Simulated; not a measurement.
# Ce4Se8Cu4, PBE: a self-consistent calculation at fixed positions

Program: an electronic-structure code (development build), plane waves with its own PAW datasets. The cell is a known structure type with other elements put in, then strained and with its atoms displaced. It was generated, and needn't be a real material.

## Input

Lengths are in Å, energies in eV and positions fractional. Keys for the starting density, mixing and convergence are left out.

```yaml
crystal:
  lattice:
    - [6.701457, -0.123415, -0.019872]
    - [-0.135824, 7.702405, 0.052153]
    - [-1.062466, 0.068262, 6.855928]
  atoms:
    - { symbol: Ce, position: [0.827795, 0.038113, 0.184748] }
    - { symbol: Ce, position: [0.163603, 0.53029, 0.289609] }
    - { symbol: Ce, position: [0.200327, 0.962607, 0.824316] }
    - { symbol: Ce, position: [0.800557, 0.444099, 0.703799] }
    - { symbol: Se, position: [0.426176, 0.62785, 0.700519] }
    - { symbol: Se, position: [0.611493, 0.115664, 0.79923] }
    - { symbol: Se, position: [0.608395, 0.402902, 0.309048] }
    - { symbol: Se, position: [0.378786, 0.859504, 0.245534] }
    - { symbol: Cu, position: [0.393888, 0.150058, 0.409501] }
    - { symbol: Cu, position: [0.61997, 0.647323, 0.034703] }
    - { symbol: Cu, position: [0.578103, 0.867212, 0.536598] }
    - { symbol: Cu, position: [0.43443, 0.334591, 0.938345] }
    - { symbol: Se, position: [0.103245, 0.211277, 0.508703] }
    - { symbol: Se, position: [0.907141, 0.70794, 0.990926] }
    - { symbol: Se, position: [0.935517, 0.787667, 0.509087] }
    - { symbol: Se, position: [0.09481, 0.258871, 0.991735] }
kpoints:
  mp_grid: { grid: [3, 3, 3], shift: [0.5, 0.0, 0.5] }
magnetization:
  spin_polarized: false
scf:
  occupations: { method: fermi_dirac }
  lower_state_search: "off"
hamiltonian:
  pseudopotentials: { kind: paw }
  xc: pbe
basis:
  ecutwfc: 420
```

## Result

- Free energy: -96572.7211 eV per cell, -6035.7951 eV per atom (its zero depends on the PAW datasets)
- Energy extrapolated to zero smearing: -96572.1369 eV per cell
- Valence electrons: 252
- k-points at the start of the run: 14
- Spin: not polarised

Electrons near each atom are the smooth valence density's integral over a sphere (radii in Å: Ce 1.40, Se 1.40, Cu 1.40). The spheres may overlap, only waves up to 11 Å⁻¹ are summed, and the values aren't ionic charges.

| Atom | Electrons |
|---|---|
| Ce 1 | 9.31 |
| Ce 2 | 9.33 |
| Ce 3 | 9.37 |
| Ce 4 | 9.37 |
| Se 5 | 15.12 |
| Se 6 | 15.17 |
| Se 7 | 15.09 |
| Se 8 | 15.19 |
| Cu 9 | 18.62 |
| Cu 10 | 18.87 |
| Cu 11 | 18.70 |
| Cu 12 | 18.48 |
| Se 13 | 15.27 |
| Se 14 | 15.57 |
| Se 15 | 15.13 |
| Se 16 | 15.26 |

Long-wave Fourier components of the smooth valence density, as its integral over the cell times exp(-iG·r), in electrons:

| h k l | d, Å | Re | Im |
|---|---|---|---|
| 0 1 0 | 7.698 | 3.38 | -0.63 |
| 0 0 1 | 6.852 | -0.40 | -0.13 |
| 1 0 0 | 6.617 | -40.5 | 1.46 |
| 1 0 -1 | 5.180 | 10.7 | 10.7 |
| 0 1 1 | 5.154 | -25.8 | -4.68 |
| 1 -1 0 | 5.103 | 30.3 | -10.7 |
| 0 1 -1 | 5.084 | -28.6 | -2.63 |
| 1 1 0 | 4.937 | -25.9 | -9.04 |
| 1 0 1 | 4.428 | -3.23 | 7.35 |
| 1 -1 -1 | 4.372 | 27.1 | -8.36 |
| 1 1 -1 | 4.226 | 17.6 | -0.06 |
| 1 -1 1 | 3.861 | 12.7 | -4.16 |
| 0 2 0 | 3.849 | -39.0 | -4.98 |
| 1 1 1 | 3.816 | 6.96 | 6.09 |

This state isn't known to be the ground state.
